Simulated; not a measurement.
# Pr4As4TeO2Si2, PBE: a self-consistent calculation at fixed positions

Program: an electronic-structure code (development build), plane waves with its own PAW datasets. The cell is a stack of two films. It was generated, and needn't be a real material.

## Input

Lengths are in Å, energies in eV and positions fractional. Keys for the starting density, mixing and convergence are left out.

```yaml
crystal:
  lattice:
    - [3.880128, 0.058168, -0.026399]
    - [-1.097219, -3.713994, -0.025315]
    - [-0.142907, 0.189083, 21.279721]
  atoms:
    - { symbol: Pr, position: [0.38268, 0.073589, 0.128346] }
    - { symbol: Pr, position: [0.707986, 0.716465, 0.311497] }
    - { symbol: Pr, position: [0.032001, 0.394122, 0.483518] }
    - { symbol: Pr, position: [0.387077, 0.082822, 0.65689] }
    - { symbol: As, position: [0.66542, 0.736524, 0.043074] }
    - { symbol: As, position: [0.043308, 0.33282, 0.220953] }
    - { symbol: As, position: [0.350556, 0.018153, 0.399115] }
    - { symbol: As, position: [0.713739, 0.71985, 0.575041] }
    - { symbol: Te, position: [0.137573, 0.825268, 0.76887] }
    - { symbol: O, position: [0.138957, 0.278808, 0.885042] }
    - { symbol: O, position: [0.645213, 0.832019, 0.889555] }
    - { symbol: Si, position: [0.628371, 0.29554, 0.84599] }
    - { symbol: Si, position: [0.118974, 0.817925, 0.939032] }
kpoints:
  mp_grid: { grid: [5, 5, 1], shift: [0.5, 0.5, 0.0] }
magnetization:
  spin_polarized: false
scf:
  occupations: { method: fermi_dirac }
  lower_state_search: "off"
hamiltonian:
  pseudopotentials: { kind: paw }
  xc: pbe
basis:
  ecutwfc: 420
```

## Result

- Free energy: -56551.5756 eV per cell, -4350.1212 eV per atom (its zero depends on the PAW datasets)
- Energy extrapolated to zero smearing: -56550.6971 eV per cell
- Valence electrons: 148
- k-points at the start of the run: 13
- Spin: not polarised

Electrons near each atom are the smooth valence density's integral over a sphere (radii in Å: Pr 1.40, As 1.40, Te 1.40, O 0.95, Si 1.40). The spheres may overlap, only waves up to 11 Å⁻¹ are summed, and the values aren't ionic charges.

| Atom | Electrons |
|---|---|
| Pr 1 | 10.48 |
| Pr 2 | 10.41 |
| Pr 3 | 10.44 |
| Pr 4 | 10.55 |
| As 5 | 13.99 |
| As 6 | 14.13 |
| As 7 | 14.20 |
| As 8 | 14.20 |
| Te 9 | 14.23 |
| O 10 | 5.58 |
| O 11 | 5.59 |
| Si 12 | 3.20 |
| Si 13 | 2.89 |

Long-wave Fourier components of the smooth valence density, as its integral over the cell times exp(-iG·r), in electrons:

| h k l | d, Å | Re | Im |
|---|---|---|---|
| 0 0 1 | 21.276 | -7.13 | -4.23 |
| 0 0 2 | 10.638 | -1.99 | -1.73 |
| 0 0 3 | 7.092 | -5.92 | -2.02 |
| 0 0 4 | 5.319 | -6.52 | -7.76 |
| 0 0 5 | 4.255 | 8.22 | -7.29 |
| 1 0 0 | 3.704 | -2.38 | -3.62 |
| 0 1 0 | 3.697 | 14.9 | 16.4 |
| 1 0 -1 | 3.660 | -5.01 | 2.72 |
| 0 1 -1 | 3.653 | 14.5 | -3.55 |
| 1 0 1 | 3.638 | 2.14 | 3.94 |
| 0 1 1 | 3.631 | -14.4 | 9.35 |
| 0 0 6 | 3.546 | -19.8 | -14.2 |
| 1 0 -2 | 3.518 | -23.8 | 11.3 |
| 0 1 -2 | 3.511 | -5.37 | 5.77 |

This state isn't known to be the ground state.
